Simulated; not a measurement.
# Sb3ZnSc2, a composed functional: a self-consistent calculation at fixed positions

Program: an electronic-structure code (development build), plane waves with its own PAW datasets. The cell is a crystal's, with a point defect. It was generated, and needn't be a real material.

## Input

Lengths are in Å, energies in eV and positions fractional. Keys for the starting density, mixing and convergence are left out.

```yaml
crystal:
  lattice:
    - [3.947812, 0.004973, -0.008791]
    - [0.004973, 3.912019, 0.010571]
    - [-0.019268, 0.023167, 8.603778]
  atoms:
    - { symbol: Sb, position: [0.499617, 0.495487, 0.988286] }
    - { symbol: Zn, position: [0.996183, 0.021731, 0.98832] }
    - { symbol: Sb, position: [0.00044, 0.459869, 0.723009] }
    - { symbol: Sc, position: [0.436336, 0.995279, 0.250448] }
    - { symbol: Sb, position: [0.023629, 0.50083, 0.369329] }
    - { symbol: Sc, position: [0.508984, 0.02642, 0.630147] }
kpoints:
  mp_grid: { grid: [5, 5, 2], shift: [0.0, 0.0, 0.0] }
magnetization:
  spin_polarized: false
scf:
  occupations: { method: gaussian, width: 0.133 }
  lower_state_search: "off"
hamiltonian:
  pseudopotentials: { kind: paw }
  xc: { exchange: rpbe, correlation: pbe }
basis:
  ecutwfc: 420
```

## Result

- Free energy: -27085.2065 eV per cell, -4514.2011 eV per atom (its zero depends on the PAW datasets)
- Energy extrapolated to zero smearing: -27085.1852 eV per cell
- Valence electrons: 79
- k-points at the start of the run: 26
- Spin: not polarised

Electrons near each atom are the smooth valence density's integral over a sphere (radii in Å: Sb 1.40, Zn 1.40, Sc 1.40). The spheres may overlap, only waves up to 11 Å⁻¹ are summed, and the values aren't ionic charges.

| Atom | Electrons |
|---|---|
| Sb 1 | 13.22 |
| Zn 2 | 11.33 |
| Sb 3 | 13.35 |
| Sc 4 | 9.64 |
| Sb 5 | 13.22 |
| Sc 6 | 9.55 |

Long-wave Fourier components of the smooth valence density, as its integral over the cell times exp(-iG·r), in electrons:

| h k l | d, Å | Re | Im |
|---|---|---|---|
| 0 0 1 | 8.604 | 6.44 | 2.58 |
| 0 0 2 | 4.302 | 0.82 | 2.52 |
| 1 0 0 | 3.948 | 5.54 | -4.06 |
| 0 1 0 | 3.912 | -7.24 | -5.30 |
| 1 0 -1 | 3.594 | -0.33 | -2.97 |
| 1 0 1 | 3.582 | -8.85 | 4.91 |
| 0 1 1 | 3.568 | 6.50 | -4.69 |
| 0 1 -1 | 3.554 | -0.99 | 4.06 |
| 1 0 -2 | 2.915 | -4.76 | -9.03 |
| 1 0 2 | 2.902 | -1.49 | 14.3 |
| 0 1 2 | 2.902 | -0.04 | -11.3 |
| 0 1 -2 | 2.886 | 3.20 | 12.4 |
| 0 0 3 | 2.868 | 32.1 | 0.62 |
| 1 1 0 | 2.782 | -11.0 | -2.61 |

This state isn't known to be the ground state.
